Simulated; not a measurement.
# Be10O10, r2SCAN: a self-consistent calculation at fixed positions

Program: an electronic-structure code (development build), plane waves with its own PAW datasets. The cell is a slab in vacuum. It was generated, and needn't be a real material.

## Input

Lengths are in Å, energies in eV and positions fractional. Keys for the starting density, mixing and convergence are left out.

```yaml
crystal:
  lattice:
    - [2.671608, 0.0, 0.0]
    - [1.329151, 2.328506, 0.0]
    - [0.0, 0.0, 37.13960967]
  atoms:
    - { symbol: Be, position: [0.323652, 0.333653, 0.29936529] }
    - { symbol: Be, position: [0.315546, 0.325919, 0.4179423] }
    - { symbol: Be, position: [0.340404, 0.32089, 0.53641469] }
    - { symbol: Be, position: [0.363396, 0.326883, 0.65340887] }
    - { symbol: Be, position: [0.379803, 0.284468, 0.77113384] }
    - { symbol: Be, position: [0.640957, 0.694228, 0.24320044] }
    - { symbol: Be, position: [0.664103, 0.658645, 0.36156266] }
    - { symbol: Be, position: [0.675967, 0.679692, 0.4788937] }
    - { symbol: Be, position: [0.691692, 0.641826, 0.59899014] }
    - { symbol: Be, position: [0.640542, 0.690524, 0.71511245] }
    - { symbol: O, position: [0.300016, 0.309578, 0.22886616] }
    - { symbol: O, position: [0.343818, 0.325516, 0.34417447] }
    - { symbol: O, position: [0.330554, 0.31458, 0.46290208] }
    - { symbol: O, position: [0.34953, 0.349512, 0.57898001] }
    - { symbol: O, position: [0.349708, 0.323499, 0.70168333] }
    - { symbol: O, position: [0.641169, 0.663498, 0.28532745] }
    - { symbol: O, position: [0.686342, 0.626677, 0.40345505] }
    - { symbol: O, position: [0.688998, 0.655015, 0.52328518] }
    - { symbol: O, position: [0.678645, 0.666075, 0.64332138] }
    - { symbol: O, position: [0.705794, 0.62964, 0.75909415] }
kpoints:
  mp_grid: { grid: [8, 8, 1], shift: [0.0, 0.5, 0.0] }
magnetization:
  spin_polarized: false
scf:
  occupations: { method: cold, width: 0.0992 }
  lower_state_search: "off"
hamiltonian:
  pseudopotentials: { kind: paw }
  xc: r2scan
efield:
  axis: 3
  dipole_correction: true
basis:
  ecutwfc: 500
```

## Result

- Free energy: -6647.3870 eV per cell, -332.3693 eV per atom (its zero depends on the PAW datasets)
- Energy extrapolated to zero smearing: -6647.3887 eV per cell
- Valence electrons: 80
- k-points at the start of the run: 32
- Spin: not polarised

Electrons near each atom are the smooth valence density's integral over a sphere (radii in Å: Be 1.31, O 0.95). The spheres may overlap, only waves up to 11 Å⁻¹ are summed, and the values aren't ionic charges.

| Atom | Electrons |
|---|---|
| Be 1 | 4.52 |
| Be 2 | 4.50 |
| Be 3 | 4.91 |
| Be 4 | 4.65 |
| Be 5 | 3.93 |
| Be 6 | 4.89 |
| Be 7 | 4.53 |
| Be 8 | 4.39 |
| Be 9 | 3.92 |
| Be 10 | 4.75 |
| O 11 | 5.76 |
| O 12 | 5.94 |
| O 13 | 5.96 |
| O 14 | 5.93 |
| O 15 | 5.97 |
| O 16 | 6.01 |
| O 17 | 6.02 |
| O 18 | 6.00 |
| O 19 | 6.02 |
| O 20 | 6.00 |

Long-wave Fourier components of the smooth valence density, as its integral over the cell times exp(-iG·r), in electrons:

| h k l | d, Å | Re | Im |
|---|---|---|---|
| 0 0 1 | 37.140 | -41.3 | -0.96 |
| 0 0 2 | 18.570 | -12.1 | -0.20 |
| 0 0 3 | 12.380 | 9.56 | 0.53 |
| 0 0 4 | 9.285 | 10.9 | 0.67 |
| 0 0 5 | 7.428 | -2.20 | 0.24 |
| 0 0 6 | 6.190 | -7.96 | -2.01 |
| 0 0 7 | 5.306 | -1.81 | 0.86 |
| 0 0 8 | 4.643 | 4.58 | 0.12 |
| 0 0 9 | 4.127 | 5.24 | 1.25 |
| 0 0 10 | 3.714 | -3.70 | -0.05 |
| 0 0 11 | 3.376 | -3.92 | -2.75 |
| 0 0 12 | 3.095 | -0.85 | 0.86 |
| 0 0 13 | 2.857 | 4.21 | 0.87 |
| 0 0 14 | 2.653 | 5.17 | 2.95 |

This state isn't known to be the ground state.
